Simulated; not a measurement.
# PbZn2MgBr2, r2SCAN: a self-consistent calculation at fixed positions

Program: an electronic-structure code (development build), plane waves with its own PAW datasets. The cell is a stack of two films. It was generated, and needn't be a real material.

## Input

Lengths are in Å, energies in eV and positions fractional. Keys for the starting density, mixing and convergence are left out.

```yaml
crystal:
  lattice:
    - [6.085116, 0.025549, -0.002164]
    - [-0.015519, -3.710354, -0.005559]
    - [-0.0025, 0.010573, 7.026146]
  atoms:
    - { symbol: Pb, position: [0.702769, 0.16033, 0.097138] }
    - { symbol: Zn, position: [0.901666, 0.614673, 0.176805] }
    - { symbol: Zn, position: [0.453405, 0.150364, 0.349377] }
    - { symbol: Mg, position: [0.063594, 0.687059, 0.699532] }
    - { symbol: Br, position: [0.283031, 0.160921, 0.910149] }
    - { symbol: Br, position: [0.801852, 0.21645, 0.540811] }
kpoints:
  mp_grid: { grid: [3, 5, 3], shift: [0.0, 0.5, 0.5] }
magnetization:
  spin_polarized: false
scf:
  occupations: { method: fermi_dirac }
  lower_state_search: "off"
hamiltonian:
  pseudopotentials: { kind: paw }
  xc: r2scan
basis:
  ecutwfc: 500
```

## Result

- Free energy: -26082.1862 eV per cell, -4347.0310 eV per atom (its zero depends on the PAW datasets)
- Energy extrapolated to zero smearing: -26082.1595 eV per cell
- Valence electrons: 62
- k-points at the start of the run: 23
- Spin: not polarised

Electrons near each atom are the smooth valence density's integral over a sphere (radii in Å: Pb 1.40, Zn 1.40, Mg 1.40, Br 1.40). The spheres may overlap, only waves up to 11 Å⁻¹ are summed, and the values aren't ionic charges.

| Atom | Electrons |
|---|---|
| Pb 1 | 12.52 |
| Zn 2 | 11.67 |
| Zn 3 | 11.25 |
| Mg 4 | 8.70 |
| Br 5 | 6.14 |
| Br 6 | 6.21 |

Long-wave Fourier components of the smooth valence density, as its integral over the cell times exp(-iG·r), in electrons:

| h k l | d, Å | Re | Im |
|---|---|---|---|
| 0 0 1 | 7.026 | 4.93 | -12.7 |
| 1 0 0 | 6.085 | 3.74 | 10.7 |
| 1 0 -1 | 4.601 | -10.8 | -4.06 |
| 1 0 1 | 4.598 | 15.0 | 14.3 |
| 0 1 0 | 3.710 | 3.32 | -9.30 |
| 0 0 2 | 3.513 | -6.78 | -9.65 |
| 0 1 -1 | 3.285 | 7.81 | 2.02 |
| 0 1 1 | 3.277 | -9.18 | -2.50 |
| 1 -1 0 | 3.180 | -18.0 | -20.1 |
| 1 1 0 | 3.156 | -10.1 | 17.6 |
| 1 0 -2 | 3.043 | -22.4 | 19.7 |
| 2 0 0 | 3.042 | 3.34 | 6.39 |
| 1 0 2 | 3.042 | 8.74 | -12.3 |
| 1 -1 1 | 2.899 | -6.75 | 4.83 |

This state isn't known to be the ground state.
